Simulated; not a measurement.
# Sr2N, PBE: a self-consistent calculation at fixed positions

Program: an electronic-structure code (development build), plane waves with its own PAW datasets. The cell is a known structure type with other elements put in, at an estimated volume. It was generated, and needn't be a real material.

## Input

Lengths are in Å, energies in eV and positions fractional. Keys for the starting density, mixing and convergence are left out.

```yaml
crystal:
  lattice:
    - [1.926091, 3.336086, 0.0]
    - [-1.926091, 3.336086, 0.0]
    - [-1.926091, 1.112025, 6.716439]
  atoms:
    - { symbol: Sr, position: [0.26631, 0.46738, 0.79893] }
    - { symbol: Sr, position: [0.73369, 0.53262, 0.20107] }
    - { symbol: "N", position: [0.0, 0.0, 0.9999] }
kpoints:
  mp_grid: { grid: [6, 6, 3], shift: [0.0, 0.0, 0.5] }
magnetization:
  spin_polarized: false
scf:
  occupations: { method: fermi_dirac }
  lower_state_search: "off"
hamiltonian:
  pseudopotentials: { kind: paw }
  xc: pbe
basis:
  ecutwfc: 420
```

## Result

- Free energy: -7474.0746 eV per cell, -2491.3582 eV per atom (its zero depends on the PAW datasets)
- Energy extrapolated to zero smearing: -7474.0608 eV per cell
- Valence electrons: 25
- k-points at the start of the run: 34
- Spin: not polarised

Electrons near each atom are the smooth valence density's integral over a sphere (radii in Å: Sr 1.40, N 1.02). The spheres may overlap, only waves up to 11 Å⁻¹ are summed, and the values aren't ionic charges.

| Atom | Electrons |
|---|---|
| Sr 1 | 8.13 |
| Sr 2 | 8.13 |
| N 3 | 4.70 |

Long-wave Fourier components of the smooth valence density, as its integral over the cell times exp(-iG·r), in electrons:

| h k l | d, Å | Re | Im |
|---|---|---|---|
| 0 0 1 | 6.716 | 9.87 | 0.00 |
| 0 0 2 | 3.358 | -4.56 | 0.01 |
| 0 1 1 | 3.291 | 2.86 | 0.00 |
| 1 1 0 | 3.291 | 2.86 | 0.00 |
| 1 0 0 | 3.291 | 2.86 | 0.00 |
| 0 1 0 | 3.167 | -5.98 | 0.00 |
| 1 1 1 | 3.167 | -5.98 | 0.00 |
| 1 0 -1 | 3.167 | -5.98 | 0.00 |
| 1 0 1 | 2.781 | 11.1 | 0.00 |
| 1 1 -1 | 2.781 | 11.1 | 0.00 |
| 0 1 2 | 2.781 | 11.1 | 0.00 |
| 0 1 -1 | 2.570 | -0.77 | 0.00 |
| 1 0 -2 | 2.570 | -0.77 | 0.00 |
| 1 1 2 | 2.570 | -0.77 | 0.00 |

This state isn't known to be the ground state.
